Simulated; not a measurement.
# Sm2Ni2Al8, a composed functional: a self-consistent calculation at fixed positions

Program: an electronic-structure code (development build), plane waves with its own PAW datasets. The cell is strained, with displaced atoms. It was generated, and needn't be a real material.

## Input

Lengths are in Å, energies in eV and positions fractional. Keys for the starting density, mixing and convergence are left out.

```yaml
crystal:
  lattice:
    - [4.175744, -0.02078, -0.007197]
    - [2.127409, -8.03777, 0.10536]
    - [0.011618, 0.092442, -6.681658]
  atoms:
    - { symbol: Sm, position: [0.363595, 0.185869, 0.761928] }
    - { symbol: Sm, position: [0.631765, 0.778206, 0.249027] }
    - { symbol: Ni, position: [0.630239, 0.535198, 0.774591] }
    - { symbol: Ni, position: [0.334229, 0.40289, 0.230578] }
    - { symbol: Al, position: [0.199723, 0.629695, 0.920547] }
    - { symbol: Al, position: [0.707028, 0.407521, 0.474129] }
    - { symbol: Al, position: [0.876556, 0.36288, 0.054997] }
    - { symbol: Al, position: [0.192444, 0.629264, 0.543886] }
    - { symbol: Al, position: [0.638978, 0.841637, 0.739365] }
    - { symbol: Al, position: [0.425404, 0.141994, 0.224631] }
    - { symbol: Al, position: [0.993794, 0.971826, 0.001114] }
    - { symbol: Al, position: [0.951252, 0.976344, 0.514896] }
kpoints:
  mp_grid: { grid: [5, 3, 3], shift: [0.5, 0.0, 0.5] }
magnetization:
  spin_polarized: false
scf:
  occupations: { method: fermi_dirac }
  lower_state_search: "off"
hamiltonian:
  pseudopotentials: { kind: paw }
  xc:
    exchange: { pbe: { weight: 1.0, kappa: 0.608, mu: 0.2674 } }
    correlation: pbe
basis:
  ecutwfc: 420
```

## Result

- Free energy: -32615.2055 eV per cell, -2717.9338 eV per atom (its zero depends on the PAW datasets)
- Energy extrapolated to zero smearing: -32614.4926 eV per cell
- Valence electrons: 92
- k-points at the start of the run: 23
- Spin: not polarised

Electrons near each atom are the smooth valence density's integral over a sphere (radii in Å: Sm 1.40, Ni 1.38, Al 1.40). The spheres may overlap, only waves up to 11 Å⁻¹ are summed, and the values aren't ionic charges.

| Atom | Electrons |
|---|---|
| Sm 1 | 13.77 |
| Sm 2 | 13.78 |
| Ni 3 | 18.08 |
| Ni 4 | 17.96 |
| Al 5 | 2.56 |
| Al 6 | 2.32 |
| Al 7 | 2.25 |
| Al 8 | 2.28 |
| Al 9 | 2.23 |
| Al 10 | 2.32 |
| Al 11 | 2.07 |
| Al 12 | 2.08 |

Long-wave Fourier components of the smooth valence density, as its integral over the cell times exp(-iG·r), in electrons:

| h k l | d, Å | Re | Im |
|---|---|---|---|
| 0 1 0 | 8.025 | -22.1 | -3.89 |
| 0 0 1 | 6.680 | 5.74 | 0.66 |
| 0 1 -1 | 5.205 | -9.85 | -2.08 |
| 0 1 1 | 5.066 | 3.58 | -2.08 |
| 1 1 0 | 4.051 | -11.1 | 0.97 |
| 1 0 0 | 4.031 | -31.1 | -1.71 |
| 0 2 0 | 4.012 | 3.02 | 4.37 |
| 0 2 -1 | 3.482 | -28.3 | -10.3 |
| 1 1 -1 | 3.469 | -18.4 | -8.15 |
| 1 0 1 | 3.467 | -10.7 | -2.98 |
| 1 1 1 | 3.459 | 17.7 | 7.18 |
| 1 0 -1 | 3.436 | 6.27 | 1.05 |
| 0 2 1 | 3.399 | 31.0 | 10.5 |
| 0 0 2 | 3.340 | -44.2 | 1.70 |

This state isn't known to be the ground state.
